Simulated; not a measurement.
# Sn2LaNi2, HSE06: a self-consistent calculation at fixed positions

Program: an electronic-structure code (development build), plane waves with its own PAW datasets. The cell is strained, with displaced atoms. It was generated, and needn't be a real material.

## Input

Lengths are in Å, energies in eV and positions fractional. Keys for the starting density, mixing and convergence are left out.

```yaml
crystal:
  lattice:
    - [0.205485, 4.742177, -0.040816]
    - [4.681425, 0.205485, -0.018132]
    - [2.464164, 2.520448, -5.013599]
  atoms:
    - { symbol: Sn, position: [0.39179, 0.356338, 0.2143] }
    - { symbol: Sn, position: [0.646214, 0.612735, 0.769341] }
    - { symbol: La, position: [0.988781, 0.947174, 0.107669] }
    - { symbol: Ni, position: [0.678051, 0.275057, 0.564065] }
    - { symbol: Ni, position: [0.271786, 0.782842, 0.448409] }
kpoints:
  mp_grid: { grid: [3, 3, 2], shift: [0, 0, 0] }
magnetization:
  spin_polarized: false
scf:
  occupations: { method: fermi_dirac }
hamiltonian:
  pseudopotentials: { kind: paw }
  xc: hse06
basis:
  ecutwfc: 420
```

## Result

The hybrid ran on the mesh above. Its free energy and density were then corrected to a 4×4×4 mesh, by adding the change that a PBE run showed between the two meshes.

- Free energy: -29985.7504 eV per cell, -5997.1501 eV per atom (its zero depends on the PAW datasets)
- Valence electrons: 75
- k-points at the start of the run: 10
- Spin: not polarised

Electrons near each atom are the smooth valence density's integral over a sphere (radii in Å: Sn 1.40, La 1.40, Ni 1.38). The spheres may overlap, only waves up to 11 Å⁻¹ are summed, and the values aren't ionic charges.

| Atom | Electrons |
|---|---|
| Sn 1 | 12.71 |
| Sn 2 | 12.70 |
| La 3 | 8.17 |
| Ni 4 | 17.54 |
| Ni 5 | 17.63 |

Long-wave Fourier components of the smooth valence density, as its integral over the cell times exp(-iG·r), in electrons:

| h k l | d, Å | Re | Im |
|---|---|---|---|
| 0 0 1 | 4.983 | -20.8 | -3.21 |
| 1 0 1 | 4.301 | -14.2 | -2.73 |
| 1 0 0 | 4.243 | -17.1 | 0.74 |
| 0 1 1 | 4.239 | -0.97 | -6.99 |
| 0 1 0 | 4.216 | -7.62 | 0.51 |
| 1 1 1 | 3.476 | -6.44 | 1.05 |
| 1 -1 0 | 3.186 | -4.68 | -13.9 |
| 1 1 2 | 2.876 | 32.4 | -5.05 |
| 1 1 0 | 2.828 | 28.0 | 0.73 |
| 1 0 2 | 2.741 | 18.1 | -2.37 |
| 0 1 2 | 2.716 | -8.77 | 2.76 |
| 0 1 -1 | 2.698 | 0.56 | 4.59 |
| 1 0 -1 | 2.696 | 26.4 | 3.81 |
| 1 -1 1 | 2.693 | 28.8 | 4.78 |

This state isn't known to be the ground state.
